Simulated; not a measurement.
# Mg3Gd3Pt2F, PBE: a self-consistent calculation at fixed positions

Program: an electronic-structure code (development build), plane waves with its own PAW datasets. The cell is a crystal's, with a point defect. It was generated, and needn't be a real material.

## Input

Lengths are in Å, energies in eV and positions fractional. Keys for the starting density, mixing and convergence are left out.

```yaml
crystal:
  lattice:
    - [7.394946, -0.014459, -0.016947]
    - [-3.709995, 6.419003, 0.012911]
    - [-0.009392, 0.00284, 4.100955]
  atoms:
    - { symbol: Mg, position: [0.741876, 0.980708, 0.55448] }
    - { symbol: Mg, position: [0.241859, 0.241022, 0.479503] }
    - { symbol: Mg, position: [0.993042, 0.738155, 0.504844] }
    - { symbol: Gd, position: [0.416903, 0.988012, 0.980572] }
    - { symbol: Gd, position: [0.580884, 0.589514, 0.991905] }
    - { symbol: Gd, position: [0.982768, 0.41046, 0.012645] }
    - { symbol: Pt, position: [0.018589, 0.037915, 0.988401] }
    - { symbol: F, position: [0.340396, 0.673813, 0.468247] }
    - { symbol: Pt, position: [0.673036, 0.351443, 0.474147] }
kpoints:
  mp_grid: { grid: [3, 3, 5], shift: [0.5, 0.5, 0.0] }
magnetization:
  spin_polarized: false
scf:
  occupations: { method: fermi_dirac }
  lower_state_search: "off"
hamiltonian:
  pseudopotentials: { kind: paw }
  xc: pbe
basis:
  ecutwfc: 420
```

## Result

- Free energy: -59607.3887 eV per cell, -6623.0432 eV per atom (its zero depends on the PAW datasets)
- Energy extrapolated to zero smearing: -59606.0752 eV per cell
- Valence electrons: 127
- k-points at the start of the run: 23
- Spin: not polarised

Electrons near each atom are the smooth valence density's integral over a sphere (radii in Å: Mg 1.40, Gd 1.40, Pt 1.40, F 0.96). The spheres may overlap, only waves up to 11 Å⁻¹ are summed, and the values aren't ionic charges.

| Atom | Electrons |
|---|---|
| Mg 1 | 9.09 |
| Mg 2 | 9.15 |
| Mg 3 | 9.05 |
| Gd 4 | 15.84 |
| Gd 5 | 15.86 |
| Gd 6 | 15.91 |
| Pt 7 | 17.03 |
| F 8 | 6.62 |
| Pt 9 | 17.02 |

Long-wave Fourier components of the smooth valence density, as its integral over the cell times exp(-iG·r), in electrons:

| h k l | d, Å | Re | Im |
|---|---|---|---|
| 1 -1 0 | 6.417 | 2.62 | -6.02 |
| 0 1 0 | 6.412 | 1.04 | -8.71 |
| 1 0 0 | 6.395 | 2.40 | 8.80 |
| 0 0 1 | 4.101 | 9.65 | 0.72 |
| 1 -2 0 | 3.707 | 9.76 | 1.41 |
| 2 -1 0 | 3.697 | 8.61 | 4.53 |
| 1 1 0 | 3.695 | 6.70 | -17.8 |
| 1 -1 -1 | 3.463 | 5.46 | 7.00 |
| 1 0 -1 | 3.457 | 6.71 | -5.92 |
| 0 1 1 | 3.457 | 3.86 | 8.50 |
| 0 1 -1 | 3.453 | 9.46 | -5.04 |
| 1 -1 1 | 3.448 | 0.99 | 10.3 |
| 1 0 1 | 3.447 | 2.50 | -6.29 |
| 2 -2 0 | 3.208 | 18.9 | 9.44 |

This state isn't known to be the ground state.
